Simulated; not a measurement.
# P2Fe2Se6, r2SCAN: a self-consistent calculation at fixed positions

Program: an electronic-structure code (development build), plane waves with its own PAW datasets. The cell is a slab in vacuum. It was generated, and needn't be a real material.

## Input

Lengths are in Å, energies in eV and positions fractional. Keys for the starting density, mixing and convergence are left out.

```yaml
crystal:
  lattice:
    - [6.290796, 0.0, 0.0]
    - [-3.200827, -5.408299, 0.0]
    - [0.0, 0.0, 18.288862]
  atoms:
    - { symbol: P, position: [0.646324, 0.316724, 0.249213] }
    - { symbol: Fe, position: [0.324079, 0.658702, 0.185667] }
    - { symbol: Fe, position: [0.994852, 0.989316, 0.184537] }
    - { symbol: Se, position: [0.310536, 0.315135, 0.271413] }
    - { symbol: Se, position: [0.019023, 0.705125, 0.278416] }
    - { symbol: Se, position: [0.679487, 0.985927, 0.27465] }
    - { symbol: P, position: [0.665378, 0.325283, 0.123306] }
    - { symbol: Se, position: [0.985203, 0.322193, 0.091173] }
    - { symbol: Se, position: [0.33653, 0.023334, 0.096253] }
    - { symbol: Se, position: [0.676335, 0.672202, 0.091787] }
kpoints:
  mp_grid: { grid: [4, 4, 1], shift: [0.5, 0.0, 0.0] }
magnetization:
  spin_polarized: false
scf:
  occupations: { method: methfessel_paxton, width: 0.0673 }
  lower_state_search: "off"
hamiltonian:
  pseudopotentials: { kind: paw }
  xc: r2scan
basis:
  ecutwfc: 500
```

## Result

- Free energy: -43358.0059 eV per cell, -4335.8006 eV per atom (its zero depends on the PAW datasets)
- Energy extrapolated to zero smearing: -43358.0059 eV per cell
- Valence electrons: 138
- k-points at the start of the run: 8
- Spin: not polarised

Electrons near each atom are the smooth valence density's integral over a sphere (radii in Å: P 1.39, Fe 1.40, Se 1.40). The spheres may overlap, only waves up to 11 Å⁻¹ are summed, and the values aren't ionic charges.

| Atom | Electrons |
|---|---|
| P 1 | 4.86 |
| Fe 2 | 15.15 |
| Fe 3 | 15.42 |
| Se 4 | 15.15 |
| Se 5 | 14.92 |
| Se 6 | 15.04 |
| P 7 | 5.40 |
| Se 8 | 15.17 |
| Se 9 | 15.29 |
| Se 10 | 15.06 |

Long-wave Fourier components of the smooth valence density, as its integral over the cell times exp(-iG·r), in electrons:

| h k l | d, Å | Re | Im |
|---|---|---|---|
| 0 0 1 | 18.289 | 48.2 | -110 |
| 0 0 2 | 9.144 | -50.8 | -54.7 |
| 0 0 3 | 6.096 | -18.5 | 6.98 |
| 1 -1 0 | 5.462 | 8.42 | 5.06 |
| 1 0 0 | 5.414 | 7.10 | -6.62 |
| 0 1 0 | 5.408 | 9.06 | 6.22 |
| 1 -1 1 | 5.234 | 7.84 | -5.85 |
| 1 -1 -1 | 5.234 | -2.85 | 9.49 |
| 1 0 1 | 5.191 | -6.11 | -7.28 |
| 1 0 -1 | 5.191 | 9.24 | 5.60 |
| 0 1 1 | 5.186 | 8.54 | -8.57 |
| 0 1 -1 | 5.186 | -5.52 | 8.84 |
| 1 -1 2 | 4.689 | -1.52 | -9.76 |
| 1 -1 -2 | 4.689 | -10.3 | -1.65 |

This state isn't known to be the ground state.
